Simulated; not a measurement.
# Sr2Au4S4, r2SCAN: a self-consistent calculation at fixed positions

Program: an electronic-structure code (development build), plane waves with its own PAW datasets. The cell is a known structure type with other elements put in, at an estimated volume. It was generated, and needn't be a real material.

## Input

Lengths are in Å, energies in eV and positions fractional. Keys for the starting density, mixing and convergence are left out.

```yaml
crystal:
  lattice:
    - [0.0, 6.224553, 0.0]
    - [6.224553, 0.0, 0.0]
    - [3.112277, 3.112277, -6.228333]
  atoms:
    - { symbol: Sr, position: [0.375, 0.625, 0.75] }
    - { symbol: Sr, position: [0.625, 0.375, 0.25] }
    - { symbol: Au, position: [0.0, 0.5, 0.5] }
    - { symbol: Au, position: [0.5, 0.0, 0.0] }
    - { symbol: Au, position: [0.0, 0.0, 0.5] }
    - { symbol: Au, position: [0.0, 0.0, 0.0] }
    - { symbol: S, position: [0.1303, 0.3803, 0.2394] }
    - { symbol: S, position: [0.3803, 0.1303, 0.7394] }
    - { symbol: S, position: [0.8697, 0.6197, 0.7606] }
    - { symbol: S, position: [0.6197, 0.8697, 0.2606] }
kpoints:
  mp_grid: { grid: [3, 3, 3], shift: [0.0, 0.0, 0.0] }
magnetization:
  spin_polarized: false
scf:
  occupations: { method: fermi_dirac }
  lower_state_search: "off"
hamiltonian:
  pseudopotentials: { kind: paw }
  xc: r2scan
basis:
  ecutwfc: 500
```

## Result

- Free energy: -63397.7991 eV per cell, -6339.7799 eV per atom (its zero depends on the PAW datasets)
- Energy extrapolated to zero smearing: -63397.7991 eV per cell
- Valence electrons: 120
- k-points at the start of the run: 6
- Spin: not polarised

Electrons near each atom are the smooth valence density's integral over a sphere (radii in Å: Sr 1.40, Au 1.40, S 1.32). The spheres may overlap, only waves up to 11 Å⁻¹ are summed, and the values aren't ionic charges.

| Atom | Electrons |
|---|---|
| Sr 1 | 7.96 |
| Sr 2 | 7.96 |
| Au 3 | 18.07 |
| Au 4 | 18.07 |
| Au 5 | 18.07 |
| Au 6 | 18.07 |
| S 7 | 5.65 |
| S 8 | 5.65 |
| S 9 | 5.65 |
| S 10 | 5.65 |

Long-wave Fourier components of the smooth valence density, as its integral over the cell times exp(-iG·r), in electrons:

| h k l | d, Å | Re | Im |
|---|---|---|---|
| 0 1 0 | 5.568 | 21.7 | 0.00 |
| 0 1 1 | 5.568 | 21.7 | 0.00 |
| 1 0 0 | 5.568 | 21.7 | 0.00 |
| 1 0 1 | 5.568 | -21.7 | 0.00 |
| 1 1 2 | 3.595 | 2.46 | 0.00 |
| 1 -1 1 | 3.595 | 2.46 | 0.00 |
| 1 -1 -1 | 3.595 | -2.46 | 0.00 |
| 1 1 0 | 3.595 | -2.46 | 0.00 |
| 0 1 2 | 3.454 | 32.6 | 0.00 |
| 1 0 2 | 3.454 | 32.6 | 0.00 |
| 0 1 -1 | 3.454 | 32.6 | 0.00 |
| 1 0 -1 | 3.454 | -32.6 | 0.00 |
| 0 0 2 | 3.114 | 27.5 | 0.00 |
| 0 2 1 | 3.112 | 20.7 | 0.00 |

This state isn't known to be the ground state.
